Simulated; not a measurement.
# CsHgK3, r2SCAN: a self-consistent calculation at fixed positions

Program: an electronic-structure code (development build), plane waves with its own PAW datasets. The cell is a known structure type with other elements put in, then strained and with its atoms displaced. It was generated, and needn't be a real material.

## Input

Lengths are in Å, energies in eV and positions fractional. Keys for the starting density, mixing and convergence are left out.

```yaml
crystal:
  lattice:
    - [5.580279, -0.09231, -0.10243]
    - [-0.09231, 5.363671, 0.014655]
    - [-0.10243, 0.014655, 5.504393]
  atoms:
    - { symbol: Cs, position: [0.999262, 0.003658, 0.023534] }
    - { symbol: Hg, position: [0.510163, 0.512799, 0.506357] }
    - { symbol: K, position: [0.985527, 0.51711, 0.507455] }
    - { symbol: K, position: [0.508025, 0.994324, 0.500104] }
    - { symbol: K, position: [0.490665, 0.502509, 0.011711] }
kpoints:
  mp_grid: { grid: [3, 4, 3], shift: [0.0, 0.0, 0.5] }
magnetization:
  spin_polarized: false
scf:
  occupations: { method: fermi_dirac, width: 0.0825 }
  lower_state_search: "off"
hamiltonian:
  pseudopotentials: { kind: paw }
  xc: r2scan
basis:
  ecutwfc: 500
```

## Result

- Free energy: -24136.7134 eV per cell, -4827.3427 eV per atom (its zero depends on the PAW datasets)
- Energy extrapolated to zero smearing: -24136.6616 eV per cell
- Valence electrons: 56
- k-points at the start of the run: 19
- Spin: not polarised

Electrons near each atom are the smooth valence density's integral over a sphere (radii in Å: Cs 1.40, Hg 1.40, K 1.40). The spheres may overlap, only waves up to 11 Å⁻¹ are summed, and the values aren't ionic charges.

| Atom | Electrons |
|---|---|
| Cs 1 | 6.70 |
| Hg 2 | 18.90 |
| K 3 | 8.02 |
| K 4 | 8.06 |
| K 5 | 8.02 |

Long-wave Fourier components of the smooth valence density, as its integral over the cell times exp(-iG·r), in electrons:

| h k l | d, Å | Re | Im |
|---|---|---|---|
| 1 0 0 | 5.575 | -18.4 | 1.72 |
| 0 0 1 | 5.502 | -18.5 | -0.37 |
| 0 1 0 | 5.361 | -18.2 | 2.36 |
| 1 0 -1 | 3.990 | 13.7 | -1.61 |
| 1 -1 0 | 3.931 | 13.6 | 0.15 |
| 0 1 1 | 3.848 | 13.1 | -3.11 |
| 1 0 1 | 3.846 | 13.1 | -2.63 |
| 0 1 -1 | 3.831 | 13.2 | -0.99 |
| 1 1 0 | 3.801 | 13.0 | -1.78 |
| 1 -1 -1 | 3.244 | 5.83 | 1.48 |
| 1 1 -1 | 3.160 | 5.93 | 2.49 |
| 1 -1 1 | 3.155 | 5.82 | 0.24 |
| 1 1 1 | 3.096 | 5.96 | 1.26 |
| 2 0 0 | 2.788 | 28.0 | -0.57 |

This state isn't known to be the ground state.
